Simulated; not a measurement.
# Tm2In2, PBEsol with spin-orbit coupling: a self-consistent calculation at fixed positions

Program: an electronic-structure code (development build), plane waves with its own PAW datasets. The cell matches entry 2310953 of the Crystallography Open Database, at 1.003 times its volume per atom.

## Input

Lengths are in Å, energies in eV and positions fractional. Keys for the starting density, mixing and convergence are left out.

```yaml
crystal:
  lattice:
    - [3.7421941, 0.0, 0.0]
    - [0.0, 3.7421941, 0.0]
    - [0.0, 0.0, 7.4843882]
  atoms:
    - { symbol: Tm, position: [0.5, 0.5, 0.25], spin: 2, spin_axis: [0.72226, -0.67856, -0.13379] }
    - { symbol: Tm, position: [0.5, 0.5, 0.75], spin: 2, spin_axis: [0.72226, -0.67856, -0.13379] }
    - { symbol: In, position: [0.0, 0.0, 0.0] }
    - { symbol: In, position: [0.0, 0.0, 0.5] }
kpoints:
  mp_grid: { grid: [5, 5, 3], shift: [0.5, 0.5, 0.0] }
magnetization:
  noncollinear: true
  spin_orbit: true
scf:
  occupations: { method: fermi_dirac }
hamiltonian:
  pseudopotentials: { kind: paw_fr }
  xc: pbesol
basis:
  ecutwfc: 420
```

## Result

- Free energy: -36677.7696 eV per cell, -9169.4424 eV per atom (its zero depends on the PAW datasets)
- Energy extrapolated to zero smearing: -36677.5328 eV per cell
- Valence electrons: 72
- k-points at the start of the run: 38
- Spin: spinor wavefunctions
- Total spin moment of the cell: about (1.4, -1.4, 0.0) μB

Electrons near each atom are the smooth valence density's integral over a sphere (radii in Å: Tm 1.40, In 1.40). The spheres may overlap, only waves up to 11 Å⁻¹ are summed, and the values aren't ionic charges. The spin moments are the program's own, under a smooth weight round each atom that overlaps its neighbours', so an atom can show some of a neighbour's spin and they needn't add up to the total.

| Atom | Electrons | Spin moment (x, y, z), μB |
|---|---|---|
| Tm 1 | 20.83 | 0.68, -0.68, 0.00 |
| Tm 2 | 20.83 | 0.68, -0.68, 0.00 |
| In 3 | 11.57 | 0.00, 0.00, 0.00 |
| In 4 | 11.57 | 0.00, 0.00, 0.00 |

Long-wave Fourier components of the smooth valence density, as its integral over the cell times exp(-iG·r), in electrons:

| h k l | d, Å | Re | Im |
|---|---|---|---|
| 0 0 2 | 3.742 | -17.1 | 0.00 |
| 0 1 0 | 3.742 | -17.2 | 0.00 |
| 1 0 0 | 3.742 | -17.2 | 0.00 |
| 0 1 2 | 2.646 | 42.4 | 0.00 |
| 0 1 -2 | 2.646 | 42.4 | 0.00 |
| 1 0 2 | 2.646 | 42.4 | 0.00 |
| 1 0 -2 | 2.646 | 42.4 | 0.00 |
| 1 1 0 | 2.646 | 42.4 | 0.00 |
| 1 -1 0 | 2.646 | 42.4 | 0.00 |
| 1 1 2 | 2.161 | -14.7 | 0.00 |
| 1 1 -2 | 2.161 | -14.7 | 0.00 |
| 1 -1 2 | 2.161 | -14.7 | 0.00 |
| 1 -1 -2 | 2.161 | -14.7 | 0.00 |
| 0 0 4 | 1.871 | 30.3 | 0.00 |

This state isn't known to be the ground state. An open f shell has many self-consistent states, and a run often ends in a higher one.
